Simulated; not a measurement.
# V4H2NbKO3, r2SCAN: a self-consistent calculation at fixed positions

Program: an electronic-structure code (development build), plane waves with its own PAW datasets. The cell is a stack of two films. It was generated, and needn't be a real material.

## Input

Lengths are in Å, energies in eV and positions fractional. Keys for the starting density, mixing and convergence are left out.

```yaml
crystal:
  lattice:
    - [3.410665, -0.001452, 5.8e-05]
    - [-0.673963, -4.731749, -0.001515]
    - [0.000149, 0.002779, 8.755493]
  atoms:
    - { symbol: V, position: [0.544327, 0.478667, 0.112013] }
    - { symbol: V, position: [0.050041, 0.251484, 0.341878] }
    - { symbol: V, position: [0.669261, 0.99958, 0.114582] }
    - { symbol: V, position: [0.038669, 0.815078, 0.315472] }
    - { symbol: H, position: [0.992357, 0.243307, 0.152396] }
    - { symbol: H, position: [0.601536, 0.981014, 0.335539] }
    - { symbol: Nb, position: [0.22955, 0.03974, 0.856486] }
    - { symbol: K, position: [0.723015, 0.535867, 0.628074] }
    - { symbol: O, position: [0.71633, 0.069208, 0.899179] }
    - { symbol: O, position: [0.204649, 0.045302, 0.617567] }
    - { symbol: O, position: [0.216968, 0.578689, 0.862288] }
kpoints:
  mp_grid: { grid: [5, 4, 2], shift: [0.0, 0.5, 0.0] }
magnetization:
  spin_polarized: false
scf:
  occupations: { method: fermi_dirac, width: 0.1324 }
  lower_state_search: "off"
hamiltonian:
  pseudopotentials: { kind: paw }
  xc: r2scan
basis:
  ecutwfc: 500
```

## Result

- Free energy: -19508.1208 eV per cell, -1773.4655 eV per atom (its zero depends on the PAW datasets)
- Energy extrapolated to zero smearing: -19507.9204 eV per cell
- Valence electrons: 94
- k-points at the start of the run: 20
- Spin: not polarised

Electrons near each atom are the smooth valence density's integral over a sphere (radii in Å: V 1.40, H 0.66, Nb 1.40, K 1.40, O 0.95). The spheres may overlap, only waves up to 11 Å⁻¹ are summed, and the values aren't ionic charges.

| Atom | Electrons |
|---|---|
| V 1 | 12.09 |
| V 2 | 12.57 |
| V 3 | 13.07 |
| V 4 | 12.57 |
| H 5 | 0.83 |
| H 6 | 0.73 |
| Nb 7 | 12.48 |
| K 8 | 7.92 |
| O 9 | 6.19 |
| O 10 | 5.56 |
| O 11 | 5.57 |

Long-wave Fourier components of the smooth valence density, as its integral over the cell times exp(-iG·r), in electrons:

| h k l | d, Å | Re | Im |
|---|---|---|---|
| 0 0 1 | 8.755 | 12.8 | -12.0 |
| 0 1 0 | 4.732 | 13.1 | -4.98 |
| 0 0 2 | 4.378 | -10.4 | 3.55 |
| 0 1 -1 | 4.164 | 5.11 | -1.39 |
| 0 1 1 | 4.162 | 4.37 | -0.79 |
| 1 0 0 | 3.377 | 5.84 | -0.76 |
| 0 1 -2 | 3.215 | -3.30 | -12.7 |
| 0 1 2 | 3.212 | -0.37 | 7.55 |
| 1 0 -1 | 3.151 | -24.8 | 11.0 |
| 1 0 1 | 3.151 | -8.03 | 0.00 |
| 1 -1 0 | 2.952 | 8.19 | -2.78 |
| 0 0 3 | 2.918 | 2.37 | 3.78 |
| 1 -1 1 | 2.797 | 3.79 | 4.71 |
| 1 -1 -1 | 2.797 | -12.6 | 12.9 |

This state isn't known to be the ground state.
